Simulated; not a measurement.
# SbO6EuBa2, a composed functional: a self-consistent calculation at fixed positions

Program: an electronic-structure code (development build), plane waves with its own PAW datasets. The cell is disordered. It was generated, and needn't be a real material.

## Input

Lengths are in Å, energies in eV and positions fractional. Keys for the starting density, mixing and convergence are left out.

```yaml
crystal:
  lattice:
    - [5.839787, 0.511613, 1.589126]
    - [-0.938237, 5.587623, -0.646471]
    - [-0.51264, 0.182228, 4.87577]
  atoms:
    - { symbol: Sb, position: [0.250586, 0.791773, 0.485396] }
    - { symbol: O, position: [0.472302, 0.497758, 0.024944] }
    - { symbol: O, position: [0.388365, 0.065355, 0.164577] }
    - { symbol: O, position: [0.840094, 0.609849, 0.364308] }
    - { symbol: O, position: [0.123276, 0.998484, 0.107599] }
    - { symbol: O, position: [0.300032, 0.434516, 0.32933] }
    - { symbol: O, position: [0.848679, 0.896045, 0.494487] }
    - { symbol: Eu, position: [0.73817, 0.866255, 0.011714] }
    - { symbol: Ba, position: [0.062347, 0.402755, 0.914824] }
    - { symbol: Ba, position: [0.588122, 0.242402, 0.572639] }
kpoints:
  mp_grid: { grid: [3, 3, 4], shift: [0.0, 0.0, 0.0] }
magnetization:
  spin_polarized: false
scf:
  occupations: { method: fermi_dirac, width: 0.0523 }
  lower_state_search: "off"
hamiltonian:
  pseudopotentials: { kind: paw }
  xc: { exchange: slater, correlation: lyp }
basis:
  ecutwfc: 420
```

## Result

- Free energy: -29457.6130 eV per cell, -2945.7613 eV per atom (its zero depends on the PAW datasets)
- Energy extrapolated to zero smearing: -29457.4249 eV per cell
- Valence electrons: 88
- k-points at the start of the run: 19
- Spin: not polarised

Electrons near each atom are the smooth valence density's integral over a sphere (radii in Å: Sb 1.40, O 0.95, Eu 1.40, Ba 1.40). The spheres may overlap, only waves up to 11 Å⁻¹ are summed, and the values aren't ionic charges.

| Atom | Electrons |
|---|---|
| Sb 1 | 12.99 |
| O 2 | 5.46 |
| O 3 | 5.48 |
| O 4 | 5.46 |
| O 5 | 5.45 |
| O 6 | 5.49 |
| O 7 | 5.46 |
| Eu 8 | 14.79 |
| Ba 9 | 7.44 |
| Ba 10 | 7.48 |

Long-wave Fourier components of the smooth valence density, as its integral over the cell times exp(-iG·r), in electrons:

| h k l | d, Å | Re | Im |
|---|---|---|---|
| 1 0 0 | 5.965 | -1.89 | -1.96 |
| 0 1 0 | 5.666 | 7.22 | 13.8 |
| 0 0 1 | 4.836 | 1.86 | -13.8 |
| 1 -1 0 | 4.323 | 7.26 | -1.05 |
| 1 0 1 | 4.085 | -6.92 | 9.97 |
| 1 1 0 | 3.922 | -3.25 | 12.2 |
| 0 1 -1 | 3.759 | -0.67 | -2.42 |
| 0 1 1 | 3.603 | 7.18 | -6.61 |
| 1 0 -1 | 3.497 | 4.28 | 6.34 |
| 1 -1 1 | 3.487 | 11.0 | 6.20 |
| 1 1 1 | 3.163 | -14.3 | 0.39 |
| 1 -1 -1 | 3.011 | 20.7 | 16.0 |
| 2 0 0 | 2.982 | -15.9 | 5.09 |
| 1 1 -1 | 2.942 | -11.6 | -6.31 |

This state isn't known to be the ground state.
